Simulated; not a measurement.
# YbAu4, HSE06: a self-consistent calculation at fixed positions

Program: an electronic-structure code (development build), plane waves with its own PAW datasets. The cell is strained, with displaced atoms. It was generated, and needn't be a real material.

## Input

Lengths are in Å, energies in eV and positions fractional. Keys for the starting density, mixing and convergence are left out.

```yaml
crystal:
  lattice:
    - [0.054835, 0.026712, 4.527039]
    - [3.350051, -3.446683, 2.286097]
    - [3.03195, 3.183416, -2.198053]
  atoms:
    - { symbol: Yb, position: [0.991258, 0.011697, 0.010025], spin: 1.0 }
    - { symbol: Au, position: [0.38415, 0.799305, 0.595377] }
    - { symbol: Au, position: [0.209955, 0.401206, 0.811826] }
    - { symbol: Au, position: [0.602228, 0.206288, 0.406834] }
    - { symbol: Au, position: [0.809528, 0.588425, 0.205012] }
kpoints:
  mp_grid: { grid: [3, 2, 2], shift: [0, 0, 0] }
magnetization:
  spin_polarized: true
scf:
  occupations: { method: fermi_dirac, width: 0.0242 }
hamiltonian:
  pseudopotentials: { kind: paw }
  xc: hse06
basis:
  ecutwfc: 420
```

## Result

The hybrid ran on the mesh above. Its free energy and density were then corrected to a 5×4×4 mesh, by adding the change that a PBE run showed between the two meshes.

- Free energy: -66404.8841 eV per cell, -13280.9768 eV per atom (its zero depends on the PAW datasets)
- Valence electrons: 100
- k-points at the start of the run: 8
- Spin: collinear, with every site's spin moment under 0.01 μB

Electrons near each atom are the smooth valence density's integral over a sphere (radii in Å: Yb 1.40, Au 1.40). The spheres may overlap, only waves up to 11 Å⁻¹ are summed, and the values aren't ionic charges.

| Atom | Electrons |
|---|---|
| Yb 1 | 22.24 |
| Au 2 | 17.85 |
| Au 3 | 17.86 |
| Au 4 | 17.87 |
| Au 5 | 17.85 |

Long-wave Fourier components of the smooth valence density, as the integral over the cell of the density times exp(-iG·r), in electrons:

| h k l | d, Å | Re | Im |
|---|---|---|---|
| 0 1 0 | 4.793 | 3.28 | -2.49 |
| 0 0 1 | 4.420 | 4.61 | -1.60 |
| 1 0 0 | 3.764 | 5.57 | -0.42 |
| 1 1 0 | 3.736 | 7.40 | 0.54 |
| 1 1 -1 | 3.716 | 4.50 | 0.30 |
| 1 0 -1 | 3.643 | 4.30 | 2.73 |
| 0 1 -1 | 3.320 | 4.66 | -2.02 |
| 0 1 1 | 3.183 | 3.93 | -1.99 |
| 1 -1 0 | 2.527 | 3.67 | 0.40 |
| 1 2 -1 | 2.527 | 4.53 | -0.37 |
| 1 2 0 | 2.502 | 53.3 | -1.12 |
| 1 -1 -1 | 2.459 | 52.2 | 3.24 |
| 1 0 1 | 2.438 | 51.9 | -1.59 |
| 1 1 1 | 2.402 | 2.26 | 0.18 |

This state isn't known to be the ground state.
